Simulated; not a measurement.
# Ag2Fe4S6, PBEsol: a self-consistent calculation at fixed positions

Program: an electronic-structure code (development build), plane waves with its own PAW datasets. The cell is a known structure type with other elements put in, at an estimated volume. It was generated, and needn't be a real material.

## Input

Lengths are in Å, energies in eV and positions fractional. Keys for the starting density, mixing and convergence are left out.

```yaml
crystal:
  lattice:
    - [4.480764, 5.30509, 0.0]
    - [4.480764, -5.30509, 0.0]
    - [0.0, 0.0, -5.339622]
  atoms:
    - { symbol: Ag, position: [0.6609, 0.3391, 0.75] }
    - { symbol: Ag, position: [0.3391, 0.6609, 0.25] }
    - { symbol: Fe, position: [0.8518, 0.8518, 0.0] }
    - { symbol: Fe, position: [0.1482, 0.1482, 0.5] }
    - { symbol: Fe, position: [0.1482, 0.1482, 0.0] }
    - { symbol: Fe, position: [0.8518, 0.8518, 0.5] }
    - { symbol: S, position: [0.1212, 0.8788, 0.75] }
    - { symbol: S, position: [0.8788, 0.1212, 0.25] }
    - { symbol: S, position: [0.6018, 0.8364, 0.75] }
    - { symbol: S, position: [0.3982, 0.1636, 0.25] }
    - { symbol: S, position: [0.8364, 0.6018, 0.25] }
    - { symbol: S, position: [0.1636, 0.3982, 0.75] }
kpoints:
  mp_grid: { grid: [3, 3, 4], shift: [0.5, 0.5, 0.0] }
magnetization:
  spin_polarized: false
scf:
  occupations: { method: fermi_dirac }
  lower_state_search: "off"
hamiltonian:
  pseudopotentials: { kind: paw }
  xc: pbesol
basis:
  ecutwfc: 420
```

## Result

- Free energy: -38149.2446 eV per cell, -3179.1037 eV per atom (its zero depends on the PAW datasets)
- Energy extrapolated to zero smearing: -38149.0773 eV per cell
- Valence electrons: 138
- k-points at the start of the run: 12
- Spin: not polarised

Electrons near each atom are the smooth valence density's integral over a sphere (radii in Å: Ag 1.40, Fe 1.40, S 1.32). The spheres may overlap, only waves up to 11 Å⁻¹ are summed, and the values aren't ionic charges.

| Atom | Electrons |
|---|---|
| Ag 1 | 17.68 |
| Ag 2 | 17.68 |
| Fe 3 | 16.15 |
| Fe 4 | 16.15 |
| Fe 5 | 16.15 |
| Fe 6 | 16.15 |
| S 7 | 5.44 |
| S 8 | 5.44 |
| S 9 | 5.29 |
| S 10 | 5.29 |
| S 11 | 5.29 |
| S 12 | 5.29 |

Long-wave Fourier components of the smooth valence density, as its integral over the cell times exp(-iG·r), in electrons:

| h k l | d, Å | Re | Im |
|---|---|---|---|
| 0 1 0 | 6.846 | 21.4 | 0.00 |
| 1 0 0 | 6.846 | 21.4 | 0.00 |
| 1 -1 0 | 5.305 | 44.5 | 0.00 |
| 1 1 0 | 4.481 | 8.37 | 0.00 |
| 0 1 1 | 4.210 | 18.3 | 0.00 |
| 0 1 -1 | 4.210 | -18.3 | 0.00 |
| 1 0 1 | 4.210 | -18.3 | 0.00 |
| 1 0 -1 | 4.210 | 18.3 | 0.00 |
| 1 -1 1 | 3.763 | 19.0 | 0.00 |
| 1 -1 -1 | 3.763 | -19.0 | 0.00 |
| 0 2 0 | 3.423 | -26.8 | 0.00 |
| 2 0 0 | 3.423 | -26.8 | 0.00 |
| 1 -2 0 | 3.290 | 52.7 | 0.00 |
| 2 -1 0 | 3.290 | 52.7 | 0.00 |

This state isn't known to be the ground state.
